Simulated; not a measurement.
# Rh3BGdTi3S6Ni, a composed functional: a self-consistent calculation at fixed positions

Program: an electronic-structure code (development build), plane waves with its own PAW datasets. The cell is a stack of two films. It was generated, and needn't be a real material.

## Input

Lengths are in Å, energies in eV and positions fractional. Keys for the starting density, mixing and convergence are left out.

```yaml
crystal:
  lattice:
    - [5.938775, 0.028107, -0.013261]
    - [-2.945046, 4.954921, -0.021748]
    - [-0.019746, -0.048795, 9.039242]
  atoms:
    - { symbol: Rh, position: [0.204412, 0.514999, 0.197661] }
    - { symbol: Rh, position: [0.68437, 0.519415, 0.195025] }
    - { symbol: Rh, position: [0.221276, 0.008532, 0.212923] }
    - { symbol: B, position: [0.037041, 0.697665, 0.079936] }
    - { symbol: Gd, position: [0.744433, 0.077492, 0.214968] }
    - { symbol: Ti, position: [0.252453, 0.98983, 0.705551] }
    - { symbol: Ti, position: [0.56152, 0.665142, 0.700676] }
    - { symbol: S, position: [0.555105, 0.010096, 0.550194] }
    - { symbol: S, position: [0.196741, 0.32084, 0.54304] }
    - { symbol: S, position: [0.923769, 0.673878, 0.540211] }
    - { symbol: S, position: [0.244185, 0.650567, 0.867008] }
    - { symbol: S, position: [0.566472, 0.348736, 0.860469] }
    - { symbol: S, position: [0.884495, 0.974867, 0.870107] }
    - { symbol: Ti, position: [0.921682, 0.329744, 0.717325] }
    - { symbol: Ni, position: [0.588815, 0.706016, 0.390719] }
kpoints:
  mp_grid: { grid: [4, 4, 2], shift: [0.0, 0.0, 0.0] }
magnetization:
  spin_polarized: false
scf:
  occupations: { method: fermi_dirac }
  lower_state_search: standard
hamiltonian:
  pseudopotentials: { kind: paw }
  xc: { exchange: r2scan, correlation: pbesol }
basis:
  ecutwfc: 500
```

## Result

- Free energy: -47612.0094 eV per cell, -3174.1340 eV per atom (its zero depends on the PAW datasets)
- Energy extrapolated to zero smearing: -47611.7801 eV per cell
- Valence electrons: 162
- k-points at the start of the run: 20
- Spin: not polarised

Electrons near each atom are the smooth valence density's integral over a sphere (radii in Å: Rh 1.40, B 1.15, Gd 1.40, Ti 1.40, S 1.32, Ni 1.38). The spheres may overlap, only waves up to 11 Å⁻¹ are summed, and the values aren't ionic charges.

| Atom | Electrons |
|---|---|
| Rh 1 | 16.30 |
| Rh 2 | 16.35 |
| Rh 3 | 16.28 |
| B 4 | 2.92 |
| Gd 5 | 16.01 |
| Ti 6 | 11.13 |
| Ti 7 | 11.10 |
| S 8 | 5.61 |
| S 9 | 5.47 |
| S 10 | 5.43 |
| S 11 | 5.55 |
| S 12 | 5.47 |
| S 13 | 5.46 |
| Ti 14 | 11.14 |
| Ni 15 | 17.84 |

Long-wave Fourier components of the smooth valence density, as its integral over the cell times exp(-iG·r), in electrons:

| h k l | d, Å | Re | Im |
|---|---|---|---|
| 0 0 1 | 9.039 | -6.65 | -25.5 |
| 1 0 0 | 5.119 | -11.0 | 5.88 |
| 1 -1 0 | 5.076 | 7.59 | 10.3 |
| 0 1 0 | 4.969 | -6.80 | 14.0 |
| 0 0 2 | 4.519 | -56.7 | -23.7 |
| 1 0 -1 | 4.473 | 5.67 | -11.8 |
| 1 0 1 | 4.436 | 17.2 | 0.61 |
| 1 -1 1 | 4.430 | -5.13 | -15.7 |
| 1 -1 -1 | 4.422 | -12.3 | -3.58 |
| 0 1 -1 | 4.375 | -7.40 | -14.1 |
| 0 1 1 | 4.334 | 4.73 | -7.27 |
| 1 0 -2 | 3.404 | 8.52 | 14.2 |
| 1 -1 2 | 3.379 | -6.92 | 12.2 |
| 1 0 2 | 3.372 | -10.7 | -10.1 |

This state isn't known to be the ground state.
